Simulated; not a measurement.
# MnO6MoK2, a composed functional: a self-consistent calculation at fixed positions

Program: an electronic-structure code (development build), plane waves with its own PAW datasets. The cell is a known structure type with other elements put in, at an estimated volume. It was generated, and needn't be a real material.

## Input

Lengths are in Å, energies in eV and positions fractional. Keys for the starting density, mixing and convergence are left out.

```yaml
crystal:
  lattice:
    - [0.0, 4.047413, 4.047413]
    - [4.047413, 0.0, 4.047413]
    - [4.047413, 4.047413, 0.0]
  atoms:
    - { symbol: Mn, position: [0.0, 0.0, 0.0] }
    - { symbol: O, position: [0.7357, 0.2643, 0.2643] }
    - { symbol: O, position: [0.2643, 0.7357, 0.2643] }
    - { symbol: O, position: [0.2643, 0.7357, 0.7357] }
    - { symbol: O, position: [0.7357, 0.2643, 0.7357] }
    - { symbol: O, position: [0.2643, 0.2643, 0.7357] }
    - { symbol: O, position: [0.7357, 0.7357, 0.2643] }
    - { symbol: Mo, position: [0.5, 0.5, 0.5] }
    - { symbol: K, position: [0.25, 0.25, 0.25] }
    - { symbol: K, position: [0.75, 0.75, 0.75] }
kpoints:
  mp_grid: { grid: [4, 4, 4], shift: [0.0, 0.0, 0.0] }
magnetization:
  spin_polarized: false
scf:
  occupations: { method: fermi_dirac }
  lower_state_search: "off"
hamiltonian:
  pseudopotentials: { kind: paw }
  xc: { exchange: r2scan, correlation: pbesol }
basis:
  ecutwfc: 500
```

## Result

- Free energy: -15394.9844 eV per cell, -1539.4984 eV per atom (its zero depends on the PAW datasets)
- Energy extrapolated to zero smearing: -15394.8585 eV per cell
- Valence electrons: 83
- k-points at the start of the run: 8
- Spin: not polarised

Electrons near each atom are the smooth valence density's integral over a sphere (radii in Å: Mn 1.40, O 0.95, Mo 1.40, K 1.40). The spheres may overlap, only waves up to 11 Å⁻¹ are summed, and the values aren't ionic charges.

| Atom | Electrons |
|---|---|
| Mn 1 | 14.11 |
| O 2 | 5.68 |
| O 3 | 5.68 |
| O 4 | 5.68 |
| O 5 | 5.68 |
| O 6 | 5.68 |
| O 7 | 5.68 |
| Mo 8 | 13.72 |
| K 9 | 7.89 |
| K 10 | 7.89 |

Long-wave Fourier components of the smooth valence density, as its integral over the cell times exp(-iG·r), in electrons:

| h k l | d, Å | Re | Im |
|---|---|---|---|
| 0 0 1 | 4.673 | -0.83 | 0.00 |
| 0 1 0 | 4.673 | -0.83 | 0.00 |
| 1 0 0 | 4.673 | -0.83 | 0.00 |
| 1 1 1 | 4.673 | -0.83 | 0.00 |
| 0 1 1 | 4.047 | 19.1 | 0.00 |
| 1 0 1 | 4.047 | 19.1 | 0.00 |
| 1 1 0 | 4.047 | 19.1 | 0.00 |
| 0 1 -1 | 2.862 | 18.1 | 0.00 |
| 1 0 -1 | 2.862 | 18.1 | 0.00 |
| 1 1 2 | 2.862 | 18.1 | 0.00 |
| 1 2 1 | 2.862 | 18.1 | 0.00 |
| 1 -1 0 | 2.862 | 18.1 | 0.00 |
| 2 1 1 | 2.862 | 18.1 | 0.00 |
| 0 1 2 | 2.441 | 3.70 | 0.00 |

This state isn't known to be the ground state.
